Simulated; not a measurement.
# Pt2Sn2, r2SCAN: a self-consistent calculation at fixed positions

Program: an electronic-structure code (development build), plane waves with its own PAW datasets. The cell is a known structure type with other elements put in, at an estimated volume, with no exact symmetry. It was generated, and needn't be a real material.

## Input

Lengths are in Å, energies in eV and positions fractional. Keys for the starting density, mixing and convergence are left out.

```yaml
crystal:
  lattice:
    - [4.29974226, -0.03157958, 0.10875638]
    - [-2.17721912, 3.65124127, 0.06207679]
    - [0.14426484, 0.17837465, 5.43654]
  atoms:
    - { symbol: Pt, position: [0.135095, 0.08691, 0.014423] }
    - { symbol: Pt, position: [0.959428, 0.006524, 0.536965] }
    - { symbol: Sn, position: [0.469829, 0.684676, 0.270609] }
    - { symbol: Sn, position: [0.665062, 0.295562, 0.789915] }
kpoints:
  mp_grid: { grid: [5, 5, 4], shift: [0.5, 0.5, 0.5] }
magnetization:
  spin_polarized: false
scf:
  occupations: { method: fermi_dirac }
  lower_state_search: "off"
hamiltonian:
  pseudopotentials: { kind: paw }
  xc: r2scan
basis:
  ecutwfc: 500
```

## Result

- Free energy: -37151.2328 eV per cell, -9287.8082 eV per atom (its zero depends on the PAW datasets)
- Energy extrapolated to zero smearing: -37151.2023 eV per cell
- Valence electrons: 64
- k-points at the start of the run: 50
- Spin: not polarised

Electrons near each atom are the smooth valence density's integral over a sphere (radii in Å: Pt 1.40, Sn 1.40). The spheres may overlap, only waves up to 11 Å⁻¹ are summed, and the values aren't ionic charges.

| Atom | Electrons |
|---|---|
| Pt 1 | 17.33 |
| Pt 2 | 17.19 |
| Sn 3 | 12.37 |
| Sn 4 | 12.58 |

Long-wave Fourier components of the smooth valence density, as its integral over the cell times exp(-iG·r), in electrons:

| h k l | d, Å | Re | Im |
|---|---|---|---|
| 0 0 1 | 5.423 | 1.71 | 1.89 |
| 1 -1 0 | 3.725 | 20.2 | 2.29 |
| 1 0 0 | 3.668 | 6.65 | -0.01 |
| 0 1 0 | 3.629 | 17.1 | -7.52 |
| 1 0 1 | 3.155 | -13.3 | -3.54 |
| 0 1 1 | 3.112 | 13.4 | -5.67 |
| 1 -1 1 | 3.088 | 11.5 | -14.9 |
| 1 -1 -1 | 3.053 | -14.1 | -3.32 |
| 1 0 -1 | 2.934 | 6.38 | -14.4 |
| 0 1 -1 | 2.929 | -15.6 | -10.6 |
| 0 0 2 | 2.711 | 4.80 | -0.69 |
| 1 0 2 | 2.266 | 17.9 | -14.9 |
| 0 1 2 | 2.244 | 17.7 | -10.5 |
| 1 -1 2 | 2.205 | 16.9 | -8.07 |

This state isn't known to be the ground state.
